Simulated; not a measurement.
# K2Ga2O8, r2SCAN with spin-orbit coupling: a self-consistent calculation at fixed positions

Program: an electronic-structure code (development build), plane waves with its own PAW datasets. The cell is a known structure type with other elements put in, then strained and with its atoms displaced. It was generated, and needn't be a real material.

## Input

Lengths are in Å, energies in eV and positions fractional. Keys for the starting density, mixing and convergence are left out.

```yaml
crystal:
  lattice:
    - [-9.3e-05, 5.84944, 5.4e-05]
    - [5.85197, -9.3e-05, -2.1e-05]
    - [2.925962, 2.924613, -6.515629]
  atoms:
    - { symbol: K, position: [0.111563, 0.339252, 0.292008] }
    - { symbol: K, position: [0.839665, 0.585839, 0.772942] }
    - { symbol: Ga, position: [0.405105, 0.129302, 0.763889] }
    - { symbol: Ga, position: [0.660105, 0.915121, 0.235186] }
    - { symbol: O, position: [0.47535, 0.318236, 0.859537] }
    - { symbol: O, position: [0.740257, 0.638996, 0.437637] }
    - { symbol: O, position: [0.175146, 0.842881, 0.897221] }
    - { symbol: O, position: [0.296649, 0.916606, 0.437112] }
    - { symbol: O, position: [0.557639, 0.685461, 0.045782] }
    - { symbol: O, position: [0.213291, 0.319021, 0.615039] }
    - { symbol: O, position: [0.828607, 0.173508, 0.060816] }
    - { symbol: O, position: [0.671623, 0.061464, 0.609885] }
kpoints:
  mp_grid: { grid: [4, 4, 3], shift: [0.0, 0.0, 0.5] }
magnetization:
  noncollinear: true
  spin_orbit: true
scf:
  occupations: { method: fermi_dirac, width: 0.0127 }
hamiltonian:
  pseudopotentials: { kind: paw_fr }
  xc: r2scan
basis:
  ecutwfc: 500
```

## Result

- Free energy: -15184.6163 eV per cell, -1265.3847 eV per atom (its zero depends on the PAW datasets)
- Energy extrapolated to zero smearing: -15184.6063 eV per cell
- Valence electrons: 92
- k-points at the start of the run: 26
- Spin: spinor wavefunctions, with every site's spin moment under 0.01 μB

Electrons near each atom are the smooth valence density's integral over a sphere (radii in Å: K 1.40, Ga 1.40, O 0.95). The spheres may overlap, only waves up to 11 Å⁻¹ are summed, and the values aren't ionic charges.

| Atom | Electrons |
|---|---|
| K 1 | 7.82 |
| K 2 | 7.93 |
| Ga 3 | 13.99 |
| Ga 4 | 13.01 |
| O 5 | 5.55 |
| O 6 | 5.34 |
| O 7 | 5.36 |
| O 8 | 5.29 |
| O 9 | 5.24 |
| O 10 | 5.32 |
| O 11 | 5.65 |
| O 12 | 5.48 |

Long-wave Fourier components of the smooth valence density, as its integral over the cell times exp(-iG·r), in electrons:

| h k l | d, Å | Re | Im |
|---|---|---|---|
| 0 0 1 | 6.516 | 0.94 | 7.45 |
| 0 1 1 | 5.338 | 11.6 | -1.85 |
| 0 1 0 | 5.338 | 12.3 | -5.21 |
| 1 0 0 | 5.337 | -14.5 | 5.44 |
| 1 0 1 | 5.336 | 8.18 | -2.62 |
| 1 -1 0 | 4.137 | 0.14 | -0.87 |
| 1 1 1 | 4.137 | 6.86 | 0.36 |
| 1 -1 -1 | 3.493 | -32.2 | 1.46 |
| 1 -1 1 | 3.493 | 31.7 | -1.44 |
| 1 1 0 | 3.493 | -24.8 | -0.79 |
| 1 1 2 | 3.493 | 36.3 | -10.4 |
| 0 1 2 | 3.488 | -11.5 | 4.35 |
| 0 1 -1 | 3.488 | -11.5 | 3.85 |
| 1 0 -1 | 3.487 | -13.5 | 9.71 |

A later search on this cell and these settings reached a state 445 meV per atom lower, so the state above isn't the ground state.
